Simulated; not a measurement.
# Co3B2Ce, r2SCAN with spin-orbit coupling: a self-consistent calculation at fixed positions

Program: an electronic-structure code (development build), plane waves with its own PAW datasets. The cell is strained, with displaced atoms. It was generated, and needn't be a real material.

## Input

Lengths are in Å, energies in eV and positions fractional. Keys for the starting density, mixing and convergence are left out.

```yaml
crystal:
  lattice:
    - [5.08894941, 0.04043536, 0.0024952]
    - [-2.5094567, 4.486798, -0.05757558]
    - [0.00149781, -0.0390432, 3.0575827]
  atoms:
    - { symbol: Co, position: [0.50645479, 0.00427172, 0.48997485] }
    - { symbol: Co, position: [0.491659, 0.5005252, 0.49823742] }
    - { symbol: Co, position: [0.99991976, 0.50538564, 0.49861908] }
    - { symbol: B, position: [0.33057558, 0.66880001, 0.98913594] }
    - { symbol: B, position: [0.65909159, 0.33424251, 0.99821359] }
    - { symbol: Ce, position: [0.99699148, 0.99920815, 0.00109602] }
kpoints:
  mp_grid: { grid: [4, 4, 6], shift: [0.0, 0.5, 0.0] }
magnetization:
  noncollinear: true
  spin_orbit: true
scf:
  occupations: { method: fermi_dirac }
hamiltonian:
  pseudopotentials: { kind: paw_fr }
  xc: r2scan
basis:
  ecutwfc: 500
```

## Result

- Free energy: -22280.7484 eV per cell, -3713.4581 eV per atom (its zero depends on the PAW datasets)
- Energy extrapolated to zero smearing: -22280.6923 eV per cell
- Valence electrons: 69
- k-points at the start of the run: 48
- Spin: spinor wavefunctions, with every site's spin moment under 0.01 μB

Electrons near each atom are the smooth valence density's integral over a sphere (radii in Å: Co 1.39, B 1.15, Ce 1.40). The spheres may overlap, only waves up to 11 Å⁻¹ are summed, and the values aren't ionic charges.

| Atom | Electrons |
|---|---|
| Co 1 | 17.21 |
| Co 2 | 17.27 |
| Co 3 | 17.20 |
| B 4 | 2.89 |
| B 5 | 2.87 |
| Ce 6 | 9.46 |

Long-wave Fourier components of the smooth valence density, as its integral over the cell times exp(-iG·r), in electrons:

| h k l | d, Å | Re | Im |
|---|---|---|---|
| 0 1 0 | 4.505 | -9.28 | 0.21 |
| 1 0 0 | 4.461 | -9.33 | -0.10 |
| 1 -1 0 | 4.401 | -9.28 | 0.54 |
| 0 0 1 | 3.057 | -30.7 | -0.97 |
| 1 1 0 | 2.605 | -6.27 | 1.89 |
| 1 -2 0 | 2.569 | -6.36 | 0.08 |
| 0 1 -1 | 2.560 | 13.9 | 0.48 |
| 2 -1 0 | 2.544 | -6.35 | -2.01 |
| 1 0 -1 | 2.535 | 13.5 | -0.53 |
| 1 -1 1 | 2.527 | 13.6 | 0.23 |
| 1 0 1 | 2.508 | 13.5 | 0.84 |
| 0 1 1 | 2.500 | 13.4 | -0.65 |
| 1 -1 -1 | 2.495 | 13.5 | -1.02 |
| 0 2 0 | 2.253 | 33.0 | -1.32 |

A later search on this cell and these settings reached a state 16 meV per atom lower, so the state above isn't the ground state. An open f shell has many self-consistent states, and a run often ends in a higher one.
